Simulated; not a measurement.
# CoN2C2S2, r2SCAN +U: a self-consistent calculation at fixed positions

Program: an electronic-structure code (development build), plane waves with its own PAW datasets. The cell is a known structure type with other elements put in, at an estimated volume. It was generated, and needn't be a real material.

## Input

Lengths are in Å, energies in eV and positions fractional. Keys for the starting density, mixing and convergence are left out.

```yaml
crystal:
  lattice:
    - [0.0, 3.671051, 0.0]
    - [5.329237, -1.835526, 0.0]
    - [1.880758, 0.0, -5.961735]
  atoms:
    - { symbol: Co, position: [0.0, 0.0, 0.0], spin: 3.0 }
    - { symbol: "N", position: [0.8675, 0.735, 0.8301] }
    - { symbol: "N", position: [0.1325, 0.265, 0.1699] }
    - { symbol: C, position: [0.7633, 0.5266, 0.7914] }
    - { symbol: C, position: [0.2367, 0.4734, 0.2086] }
    - { symbol: S, position: [0.6222, 0.2444, 0.7457] }
    - { symbol: S, position: [0.3778, 0.7556, 0.2543] }
kpoints:
  mp_grid: { grid: [5, 4, 3], shift: [0.5, 0.5, 0.0] }
magnetization:
  spin_polarized: true
scf:
  occupations: { method: fermi_dirac, width: 0.0253 }
hamiltonian:
  pseudopotentials: { kind: paw }
  xc: r2scan
  hubbard:
    projectors: all-electron-ortho-atomic
    sites: [{ species: Co, l: d, u_eff: 6.21 }]
    double_counting: amf
basis:
  ecutwfc: 500
```

## Result

- Free energy: -8218.9226 eV per cell, -1174.1318 eV per atom (its zero depends on the PAW datasets)
- Energy extrapolated to zero smearing: -8218.9226 eV per cell
- Valence electrons: 47
- k-points at the start of the run: 30
- Spin: collinear
- Total spin moment of the cell: about 1.0 μB

Electrons near each atom are the smooth valence density's integral over a sphere (radii in Å: Co 1.39, N 1.02, C 1.06, S 1.32). The spheres may overlap, only waves up to 11 Å⁻¹ are summed, and the values aren't ionic charges. The spin moments are the program's own, from other spheres that don't overlap.

| Atom | Electrons | Spin moment, μB |
|---|---|---|
| Co 1 | 16.35 | 0.84 |
| N 2 | 5.30 | 0.02 |
| N 3 | 5.30 | 0.02 |
| C 4 | 4.74 | 0.00 |
| C 5 | 4.74 | 0.00 |
| S 6 | 5.78 | 0.01 |
| S 7 | 5.78 | 0.01 |

Eigenvalues of the Hubbard occupation matrices (spin up; spin down):

- Co 1 3d: 0.09 0.99 0.99 0.99 0.99; 0.09 0.10 0.99 0.99 1.00

Long-wave Fourier components of the smooth valence density, as its integral over the cell times exp(-iG·r), in electrons:

| h k l | d, Å | Re | Im |
|---|---|---|---|
| 0 0 1 | 5.962 | 21.2 | 0.00 |
| 0 1 0 | 5.082 | 8.11 | 0.00 |
| 0 1 1 | 4.613 | 12.6 | 0.00 |
| 1 0 0 | 3.453 | 14.1 | 0.00 |
| 1 -1 0 | 3.453 | 14.1 | 0.00 |
| 0 1 -1 | 3.396 | 12.5 | 0.00 |
| 1 0 1 | 3.130 | 2.31 | 0.00 |
| 1 -1 -1 | 3.130 | 2.31 | 0.00 |
| 0 1 2 | 2.994 | 10.1 | 0.00 |
| 0 0 2 | 2.981 | 0.03 | 0.00 |
| 1 -1 1 | 2.864 | 25.8 | 0.00 |
| 1 0 -1 | 2.864 | 25.8 | 0.00 |
| 0 2 1 | 2.642 | 12.3 | 0.00 |
| 0 2 0 | 2.541 | 5.06 | 0.00 |

This state isn't known to be the ground state.
